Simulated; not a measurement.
# Ta2O5, r2SCAN: a self-consistent calculation at fixed positions

Program: an electronic-structure code (development build), plane waves with its own PAW datasets. The cell matches entry 2102124 of the Crystallography Open Database, at 1.000 times its volume per atom.

## Input

Lengths are in Å, energies in eV and positions fractional. Keys for the starting density, mixing and convergence are left out.

```yaml
crystal:
  lattice:
    - [2.6126, 2.34955, 0.0]
    - [2.6126, -2.34955, 0.0]
    - [1.82822, 0.0, -5.56057]
  atoms:
    - { symbol: Ta, position: [0.2172, 0.2172, 0.7304] }
    - { symbol: Ta, position: [0.7828, 0.7828, 0.2696] }
    - { symbol: O, position: [0.353, 0.025, 0.066] }
    - { symbol: O, position: [0.975, 0.647, 0.934] }
    - { symbol: O, position: [0.771, 0.409, 0.677] }
    - { symbol: O, position: [0.591, 0.229, 0.323] }
    - { symbol: O, position: [0.201, 0.799, 0.5] }
kpoints:
  mp_grid: { grid: [5, 5, 3], shift: [0.5, 0.5, 0.0] }
magnetization:
  spin_polarized: false
scf:
  occupations: { method: gaussian, width: 0.0254 }
  lower_state_search: "off"
hamiltonian:
  pseudopotentials: { kind: paw }
  xc: r2scan
basis:
  ecutwfc: 500
```

## Result

- Free energy: -22733.5902 eV per cell, -3247.6557 eV per atom (its zero depends on the PAW datasets)
- Energy extrapolated to zero smearing: -22733.5902 eV per cell
- Valence electrons: 56
- k-points at the start of the run: 24
- Spin: not polarised

Electrons near each atom are the smooth valence density's integral over a sphere (radii in Å: Ta 1.40, O 0.95). The spheres may overlap, only waves up to 11 Å⁻¹ are summed, and the values aren't ionic charges.

| Atom | Electrons |
|---|---|
| Ta 1 | 11.97 |
| Ta 2 | 11.97 |
| O 3 | 5.79 |
| O 4 | 5.79 |
| O 5 | 6.04 |
| O 6 | 6.04 |
| O 7 | 5.85 |

Long-wave Fourier components of the smooth valence density, as its integral over the cell times exp(-iG·r), in electrons:

| h k l | d, Å | Re | Im |
|---|---|---|---|
| 0 0 1 | 5.561 | -2.66 | 0.00 |
| 0 1 0 | 3.413 | 2.87 | 0.33 |
| 1 0 0 | 3.413 | 2.87 | -0.33 |
| 0 1 1 | 3.235 | 11.0 | -5.66 |
| 1 0 1 | 3.235 | 11.0 | 5.66 |
| 0 0 2 | 2.780 | -6.44 | 0.00 |
| 0 1 -1 | 2.665 | -6.37 | 7.72 |
| 1 0 -1 | 2.665 | -6.37 | -7.72 |
| 1 1 1 | 2.587 | -1.29 | 0.00 |
| 1 1 0 | 2.482 | -7.52 | 0.00 |
| 0 1 2 | 2.425 | -1.93 | 7.61 |
| 1 0 2 | 2.425 | -1.93 | -7.61 |
| 1 -1 0 | 2.350 | -2.07 | -14.4 |
| 1 1 2 | 2.229 | -3.65 | 0.00 |

This state isn't known to be the ground state.
